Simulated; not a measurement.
# Zn2Pr2, PBE +U: a self-consistent calculation at fixed positions

Program: an electronic-structure code (development build), plane waves with its own PAW datasets. The cell matches entry 1538771 of the Crystallography Open Database, at 0.998 times its volume per atom.

## Input

Lengths are in Å, energies in eV and positions fractional. Keys for the starting density, mixing and convergence are left out.

```yaml
crystal:
  lattice:
    - [3.6811731, 0.0, 0.0]
    - [0.0, 7.3623462, 0.0]
    - [0.0, 0.0, 3.6811731]
  atoms:
    - { symbol: Zn, position: [0.5, 0.25, 0.5], spin: 0.0 }
    - { symbol: Zn, position: [0.5, 0.75, 0.5], spin: 0.0 }
    - { symbol: Pr, position: [0.0, 0.0, 0.0], spin: 2.0 }
    - { symbol: Pr, position: [0.0, 0.5, 0.0], spin: 2.0 }
kpoints:
  mp_grid: { grid: [5, 3, 5], shift: [0.0, 0.5, 0.0] }
magnetization:
  spin_polarized: true
scf:
  occupations: { method: fermi_dirac }
hamiltonian:
  pseudopotentials: { kind: paw }
  xc: pbe
  hubbard:
    projectors: all-electron-ortho-atomic
    sites: [{ species: Pr, l: f, u: 4.75, j: 0.65 }]
basis:
  ecutwfc: 420
```

## Result

- Free energy: -20507.8444 eV per cell, -5126.9611 eV per atom (its zero depends on the PAW datasets)
- Energy extrapolated to zero smearing: -20507.7901 eV per cell
- Valence electrons: 50
- k-points at the start of the run: 38 (the crystal's symmetry wasn't imposed)
- Spin: collinear
- Total spin moment of the cell: about 4.8 μB

Electrons near each atom are the smooth valence density's integral over a sphere (radii in Å: Zn 1.40, Pr 1.40). The spheres may overlap, only waves up to 11 Å⁻¹ are summed, and the values aren't ionic charges. The spin moments are the program's own, from other spheres that don't overlap.

| Atom | Electrons | Spin moment, μB |
|---|---|---|
| Zn 1 | 11.22 | 0.03 |
| Zn 2 | 11.22 | 0.03 |
| Pr 3 | 10.39 | 2.17 |
| Pr 4 | 10.39 | 2.17 |

Long-wave Fourier components of the smooth valence density, as its integral over the cell times exp(-iG·r), in electrons:

| h k l | d, Å | Re | Im |
|---|---|---|---|
| 0 0 1 | 3.681 | -4.45 | 0.00 |
| 0 2 0 | 3.681 | -4.44 | 0.00 |
| 1 0 0 | 3.681 | -4.44 | 0.00 |
| 0 2 1 | 2.603 | 24.3 | 0.00 |
| 0 2 -1 | 2.603 | 24.3 | 0.00 |
| 1 0 1 | 2.603 | 24.3 | 0.00 |
| 1 0 -1 | 2.603 | 24.3 | 0.00 |
| 1 2 0 | 2.603 | 24.3 | 0.00 |
| 1 -2 0 | 2.603 | 24.3 | 0.00 |
| 1 2 1 | 2.125 | -7.42 | 0.00 |
| 1 2 -1 | 2.125 | -7.42 | 0.00 |
| 1 -2 1 | 2.125 | -7.42 | 0.00 |
| 1 -2 -1 | 2.125 | -7.42 | 0.00 |
| 0 0 2 | 1.841 | 15.5 | 0.00 |

This state isn't known to be the ground state. An open f shell has many self-consistent states, and a run often ends in a higher one.
